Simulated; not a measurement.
# Mn4V2Ga2, PBEsol: a self-consistent calculation at fixed positions

Program: an electronic-structure code (development build), plane waves with its own PAW datasets. The cell is strained, with displaced atoms. It was generated, and needn't be a real material.

## Input

Lengths are in Å, energies in eV and positions fractional. Keys for the starting density, mixing and convergence are left out.

```yaml
crystal:
  lattice:
    - [-3.211871, -0.024157, 2.808833]
    - [3.244891, 0.12198, 2.841852]
    - [0.146137, 6.145128, 0.097823]
  atoms:
    - { symbol: Mn, position: [0.999729, 0.516411, 0.251255] }
    - { symbol: Mn, position: [0.492792, 0.993565, 0.755177] }
    - { symbol: Mn, position: [0.001816, 0.508153, 0.751766] }
    - { symbol: Mn, position: [0.503997, 0.011503, 0.251157] }
    - { symbol: V, position: [0.014903, 0.997518, 0.50439] }
    - { symbol: V, position: [0.503922, 0.497916, 0.998601] }
    - { symbol: Ga, position: [0.000821, 0.984946, 0.998155] }
    - { symbol: Ga, position: [0.479706, 0.497492, 0.496542] }
kpoints:
  mp_grid: { grid: [4, 4, 3], shift: [0.5, 0.0, 0.5] }
magnetization:
  spin_polarized: false
scf:
  occupations: { method: fermi_dirac }
  lower_state_search: "off"
hamiltonian:
  pseudopotentials: { kind: paw }
  xc: pbesol
basis:
  ecutwfc: 420
```

## Result

- Free energy: -28731.3949 eV per cell, -3591.4244 eV per atom (its zero depends on the PAW datasets)
- Energy extrapolated to zero smearing: -28731.2032 eV per cell
- Valence electrons: 112
- k-points at the start of the run: 24
- Spin: not polarised

Electrons near each atom are the smooth valence density's integral over a sphere (radii in Å: Mn 1.40, V 1.40, Ga 1.40). The spheres may overlap, only waves up to 11 Å⁻¹ are summed, and the values aren't ionic charges.

| Atom | Electrons |
|---|---|
| Mn 1 | 14.60 |
| Mn 2 | 14.63 |
| Mn 3 | 14.63 |
| Mn 4 | 14.60 |
| V 5 | 12.23 |
| V 6 | 12.24 |
| Ga 7 | 12.34 |
| Ga 8 | 12.32 |

Long-wave Fourier components of the smooth valence density, as the integral over the cell of the density times exp(-iG·r), in electrons:

| h k l | d, Å | Re | Im |
|---|---|---|---|
| 0 0 1 | 6.138 | 0.40 | 0.29 |
| 0 1 0 | 4.270 | -0.01 | 2.39 |
| 1 0 0 | 4.229 | 0.06 | -2.49 |
| 0 1 1 | 3.600 | 0.66 | 1.32 |
| 1 0 -1 | 3.492 | 0.00 | 1.78 |
| 1 0 1 | 3.473 | 1.92 | 2.79 |
| 0 1 -1 | 3.418 | 2.19 | 0.36 |
| 1 -1 0 | 3.226 | -7.22 | -3.35 |
| 0 0 2 | 3.069 | -6.92 | 1.54 |
| 1 -1 -1 | 2.911 | 0.81 | -1.45 |
| 1 1 0 | 2.824 | -6.55 | 3.09 |
| 1 -1 1 | 2.803 | -1.24 | -1.13 |
| 1 1 1 | 2.598 | 1.94 | 0.16 |
| 0 1 2 | 2.560 | -0.10 | -0.80 |

This state isn't known to be the ground state. Spin polarisation was switched off, and a magnetic state may lie much lower.
